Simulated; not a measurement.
# Ag4Sc, a composed functional: a self-consistent calculation at fixed positions

Program: an electronic-structure code (development build), plane waves with its own PAW datasets. The cell matches entry 2105374 of the Crystallography Open Database, at 0.985 times its volume per atom.

## Input

Lengths are in Å, energies in eV and positions fractional. Keys for the starting density, mixing and convergence are left out.

```yaml
crystal:
  lattice:
    - [-3.27007542, 3.27007542, 2.0238255]
    - [3.27007542, -3.27007542, 2.0238255]
    - [3.27007542, 3.27007542, -2.0238255]
  atoms:
    - { symbol: Ag, position: [0.4, 0.2, 0.6] }
    - { symbol: Ag, position: [0.2, 0.6, 0.8] }
    - { symbol: Ag, position: [0.6, 0.8, 0.4] }
    - { symbol: Ag, position: [0.8, 0.4, 0.2] }
    - { symbol: Sc, position: [0.0, 0.0, 0.0] }
kpoints:
  mp_grid: { grid: [5, 5, 4], shift: [0.5, 0.5, 0.5] }
magnetization:
  spin_polarized: false
scf:
  occupations: { method: fermi_dirac, width: 0.0887 }
  lower_state_search: "off"
hamiltonian:
  pseudopotentials: { kind: paw }
  xc: { exchange: { b88: 0.43, slater: 0.57 }, correlation: pbe }
basis:
  ecutwfc: 420
```

## Result

- Free energy: -32070.7245 eV per cell, -6414.1449 eV per atom (its zero depends on the PAW datasets)
- Energy extrapolated to zero smearing: -32070.6995 eV per cell
- Valence electrons: 87
- k-points at the start of the run: 50
- Spin: not polarised

Electrons near each atom are the smooth valence density's integral over a sphere (radii in Å: Ag 1.40, Sc 1.40). The spheres may overlap, only waves up to 11 Å⁻¹ are summed, and the values aren't ionic charges.

| Atom | Electrons |
|---|---|
| Ag 1 | 18.15 |
| Ag 2 | 18.15 |
| Ag 3 | 18.15 |
| Ag 4 | 18.15 |
| Sc 5 | 9.55 |

Long-wave Fourier components of the smooth valence density, as its integral over the cell times exp(-iG·r), in electrons:

| h k l | d, Å | Re | Im |
|---|---|---|---|
| 0 0 1 | 4.625 | -7.43 | 0.00 |
| 1 -1 0 | 4.625 | -7.43 | 0.00 |
| 0 1 0 | 3.442 | -6.84 | 0.00 |
| 0 1 -1 | 3.442 | -6.84 | 0.00 |
| 1 0 0 | 3.442 | -6.84 | 0.00 |
| 1 0 -1 | 3.442 | -6.84 | 0.00 |
| 1 -1 1 | 3.270 | -6.68 | 0.00 |
| 1 -1 -1 | 3.270 | -6.68 | 0.00 |
| 0 1 1 | 2.371 | -5.18 | 0.00 |
| 0 1 -2 | 2.371 | 45.7 | 0.00 |
| 1 0 1 | 2.371 | 45.7 | 0.00 |
| 1 0 -2 | 2.371 | -5.18 | 0.00 |
| 1 -2 0 | 2.371 | 45.7 | 0.00 |
| 1 -2 1 | 2.371 | -5.18 | 0.00 |

This state isn't known to be the ground state.
